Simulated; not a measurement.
# CoS4N4H4, PBE: a self-consistent calculation at fixed positions

Program: an electronic-structure code (development build), plane waves with its own PAW datasets. The cell is a known structure type with other elements put in, then strained and with its atoms displaced. It was generated, and needn't be a real material.

## Input

Lengths are in Å, energies in eV and positions fractional. Keys for the starting density, mixing and convergence are left out.

```yaml
crystal:
  lattice:
    - [-4.737348, 4.552749, 4.647219]
    - [4.765808, -4.55899, 4.68192]
    - [4.82124, 4.642882, -4.653459]
  atoms:
    - { symbol: Co, position: [0.999411, 0.005922, 0.995062] }
    - { symbol: S, position: [0.444596, 0.448972, 0.446572] }
    - { symbol: S, position: [0.549106, 0.001982, 0.999322] }
    - { symbol: S, position: [0.994028, 0.996148, 0.556344] }
    - { symbol: S, position: [0.002319, 0.561876, 0.013967] }
    - { symbol: "N", position: [0.758431, 0.765125, 0.772932] }
    - { symbol: "N", position: [0.219253, 0.991008, 0.984649] }
    - { symbol: "N", position: [0.004919, 0.004083, 0.235655] }
    - { symbol: "N", position: [0.000532, 0.236733, 0.99656] }
    - { symbol: H, position: [0.631122, 0.625184, 0.630752] }
    - { symbol: H, position: [0.367912, 0.99611, 0.003213] }
    - { symbol: H, position: [0.005005, 0.996572, 0.379397] }
    - { symbol: H, position: [0.998877, 0.377072, 0.012791] }
  symmetry: { detect: false, time_reversal: true }
kpoints:
  mp_grid: { grid: [3, 3, 3], shift: [0.5, 0.5, 0.5] }
magnetization:
  spin_polarized: true
scf:
  occupations: { method: gaussian, width: 0.0327 }
  lower_state_search: "off"
hamiltonian:
  pseudopotentials: { kind: paw }
  xc: pbe
basis:
  ecutwfc: 420
```

## Result

- Free energy: -10312.2428 eV per cell, -793.2494 eV per atom (its zero depends on the PAW datasets)
- Energy extrapolated to zero smearing: -10312.2408 eV per cell
- Valence electrons: 65
- k-points at the start of the run: 14
- Spin: collinear
- Total spin moment of the cell: about 7.0 μB

Electrons near each atom are the smooth valence density's integral over a sphere (radii in Å: Co 1.39, S 1.32, N 1.02, H 0.66). The spheres may overlap, only waves up to 11 Å⁻¹ are summed, and the values aren't ionic charges. The spin moments are the program's own, from other spheres that don't overlap.

| Atom | Electrons | Spin moment, μB |
|---|---|---|
| Co 1 | 17.20 | -1.06 |
| S 2 | 4.98 | 0.26 |
| S 3 | 5.00 | 0.23 |
| S 4 | 4.99 | 0.24 |
| S 5 | 4.99 | 0.25 |
| N 6 | 4.55 | 0.43 |
| N 7 | 4.60 | -0.18 |
| N 8 | 4.48 | 0.53 |
| N 9 | 4.61 | 0.35 |
| H 10 | 0.91 | 0.00 |
| H 11 | 0.92 | 0.00 |
| H 12 | 0.84 | 0.00 |
| H 13 | 0.94 | 0.00 |

Long-wave Fourier components of the smooth valence density, as its integral over the cell times exp(-iG·r), in electrons:

| h k l | d, Å | Re | Im |
|---|---|---|---|
| 0 1 0 | 6.706 | 26.7 | -0.02 |
| 0 0 1 | 6.696 | 27.0 | 0.64 |
| 1 0 -1 | 6.665 | 27.0 | -0.07 |
| 1 -1 0 | 6.577 | 26.8 | 0.57 |
| 0 1 -1 | 6.553 | 26.6 | -1.59 |
| 1 0 0 | 6.544 | 27.0 | -0.14 |
| 1 -1 -1 | 4.793 | -1.52 | -0.78 |
| 1 1 -1 | 4.665 | -1.61 | -1.47 |
| 1 -1 1 | 4.597 | -1.19 | 1.18 |
| 0 1 1 | 3.898 | 14.1 | -2.96 |
| 1 0 -2 | 3.884 | 13.9 | -4.21 |
| 1 -2 0 | 3.853 | 13.6 | -3.12 |
| 2 -1 -1 | 3.836 | 14.3 | 4.24 |
| 1 1 0 | 3.833 | 14.4 | -4.49 |

This state isn't known to be the ground state.
